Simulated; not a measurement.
# PdHgCl6Cs2, a composed functional: a self-consistent calculation at fixed positions

Program: an electronic-structure code (development build), plane waves with its own PAW datasets. The cell matches entry 1534699 of the Crystallography Open Database, at 1.009 times its volume per atom.

## Input

Lengths are in Å, energies in eV and positions fractional. Keys for the starting density, mixing and convergence are left out.

```yaml
crystal:
  lattice:
    - [0.0, 7.454019, 0.0]
    - [7.454019, 0.0, 0.0]
    - [3.72701, 3.72701, -5.453109]
  atoms:
    - { symbol: Pd, position: [0.0, 0.0, 0.0] }
    - { symbol: Hg, position: [0.5, 0.5, 0.0] }
    - { symbol: Cl, position: [0.288, 0.288, 0.424] }
    - { symbol: Cl, position: [0.712, 0.712, 0.576] }
    - { symbol: Cs, position: [0.75, 0.25, 0.5] }
    - { symbol: Cs, position: [0.25, 0.75, 0.5] }
    - { symbol: Cl, position: [0.218, 0.218, 0.0] }
    - { symbol: Cl, position: [0.218, 0.782, 0.0] }
    - { symbol: Cl, position: [0.782, 0.782, 0.0] }
    - { symbol: Cl, position: [0.782, 0.218, 0.0] }
kpoints:
  mp_grid: { grid: [3, 3, 4], shift: [0.5, 0.5, 0.0] }
magnetization:
  spin_polarized: false
scf:
  occupations: { method: fermi_dirac, width: 0.0465 }
  lower_state_search: "off"
hamiltonian:
  pseudopotentials: { kind: paw }
  xc: { exchange: rpw86, correlation: pbe }
basis:
  ecutwfc: 420
```

## Result

- Free energy: -38945.6789 eV per cell, -3894.5679 eV per atom (its zero depends on the PAW datasets)
- Energy extrapolated to zero smearing: -38945.6789 eV per cell
- Valence electrons: 98
- k-points at the start of the run: 14
- Spin: not polarised

Electrons near each atom are the smooth valence density's integral over a sphere (radii in Å: Pd 1.40, Hg 1.40, Cl 1.28, Cs 1.40). The spheres may overlap, only waves up to 11 Å⁻¹ are summed, and the values aren't ionic charges.

| Atom | Electrons |
|---|---|
| Pd 1 | 17.41 |
| Hg 2 | 18.59 |
| Cl 3 | 6.23 |
| Cl 4 | 6.23 |
| Cs 5 | 6.65 |
| Cs 6 | 6.65 |
| Cl 7 | 6.25 |
| Cl 8 | 6.25 |
| Cl 9 | 6.25 |
| Cl 10 | 6.25 |

Long-wave Fourier components of the smooth valence density, as its integral over the cell times exp(-iG·r), in electrons:

| h k l | d, Å | Re | Im |
|---|---|---|---|
| 0 1 1 | 6.154 | 0.45 | 0.00 |
| 1 0 1 | 6.154 | 0.45 | 0.00 |
| 0 1 0 | 6.154 | 0.45 | 0.00 |
| 1 0 0 | 6.154 | 0.45 | 0.00 |
| 0 0 1 | 5.453 | 32.9 | 0.00 |
| 1 1 1 | 5.271 | 32.2 | 0.00 |
| 1 -1 0 | 5.271 | 32.2 | 0.00 |
| 1 1 2 | 3.790 | 29.2 | 0.00 |
| 1 1 0 | 3.790 | 29.2 | 0.00 |
| 1 -1 1 | 3.790 | 29.2 | 0.00 |
| 1 -1 -1 | 3.790 | 29.2 | 0.00 |
| 0 2 1 | 3.727 | 28.5 | 0.00 |
| 2 0 1 | 3.727 | 28.5 | 0.00 |
| 0 1 2 | 3.268 | 7.32 | 0.00 |

This state isn't known to be the ground state.
